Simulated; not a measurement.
# Ca2Mn2Bi4, a composed functional: a self-consistent calculation at fixed positions

Program: an electronic-structure code (development build), plane waves with its own PAW datasets. The cell is strained, with displaced atoms. It was generated, and needn't be a real material.

## Input

Lengths are in Å, energies in eV and positions fractional. Keys for the starting density, mixing and convergence are left out.

```yaml
crystal:
  lattice:
    - [4.492669, -0.039508, -0.03662]
    - [-0.039508, 4.46755, -0.019532]
    - [-0.090166, -0.048093, 11.230544]
  atoms:
    - { symbol: Ca, position: [0.02462, 0.525794, 0.726777] }
    - { symbol: Ca, position: [0.492825, 0.989776, 0.276379] }
    - { symbol: Mn, position: [0.013533, 0.007145, 0.001779] }
    - { symbol: Mn, position: [0.473956, 0.481523, 0.011831] }
    - { symbol: Bi, position: [0.966996, 0.955982, 0.494842] }
    - { symbol: Bi, position: [0.523361, 0.523224, 0.50622] }
    - { symbol: Bi, position: [0.986218, 0.52375, 0.150781] }
    - { symbol: Bi, position: [0.492013, 0.976996, 0.838329] }
kpoints:
  mp_grid: { grid: [4, 4, 2], shift: [0.0, 0.0, 0.0] }
magnetization:
  spin_polarized: false
scf:
  occupations: { method: fermi_dirac }
  lower_state_search: "off"
hamiltonian:
  pseudopotentials: { kind: paw }
  xc:
    exchange: { pbe: { weight: 1.0, kappa: 0.519, mu: 0.1831 } }
    correlation: pbe
basis:
  ecutwfc: 420
```

## Result

- Free energy: -60658.8686 eV per cell, -7582.3586 eV per atom (its zero depends on the PAW datasets)
- Energy extrapolated to zero smearing: -60658.6757 eV per cell
- Valence electrons: 110
- k-points at the start of the run: 20
- Spin: not polarised

Electrons near each atom are the smooth valence density's integral over a sphere (radii in Å: Ca 1.40, Mn 1.40, Bi 1.40). The spheres may overlap, only waves up to 11 Å⁻¹ are summed, and the values aren't ionic charges.

| Atom | Electrons |
|---|---|
| Ca 1 | 8.40 |
| Ca 2 | 8.38 |
| Mn 3 | 14.11 |
| Mn 4 | 14.12 |
| Bi 5 | 12.96 |
| Bi 6 | 12.95 |
| Bi 7 | 12.97 |
| Bi 8 | 12.89 |

Long-wave Fourier components of the smooth valence density, as its integral over the cell times exp(-iG·r), in electrons:

| h k l | d, Å | Re | Im |
|---|---|---|---|
| 0 0 1 | 11.229 | 13.5 | -0.58 |
| 0 0 2 | 5.615 | 26.3 | -2.77 |
| 1 0 0 | 4.492 | -0.10 | -0.32 |
| 0 1 0 | 4.467 | -0.14 | 7.44 |
| 1 0 -1 | 4.194 | -0.82 | -2.61 |
| 0 1 -1 | 4.163 | 0.44 | -8.46 |
| 1 0 1 | 4.147 | 2.78 | -9.90 |
| 0 1 1 | 4.138 | -1.13 | -1.31 |
| 0 0 3 | 3.743 | -9.09 | -4.92 |
| 1 0 -2 | 3.536 | 0.64 | 19.7 |
| 0 1 -2 | 3.511 | -1.20 | -23.6 |
| 0 1 2 | 3.481 | -1.17 | 22.7 |
| 1 0 2 | 3.480 | 1.93 | -16.3 |
| 1 -1 0 | 3.196 | 10.1 | -1.63 |

This state isn't known to be the ground state.
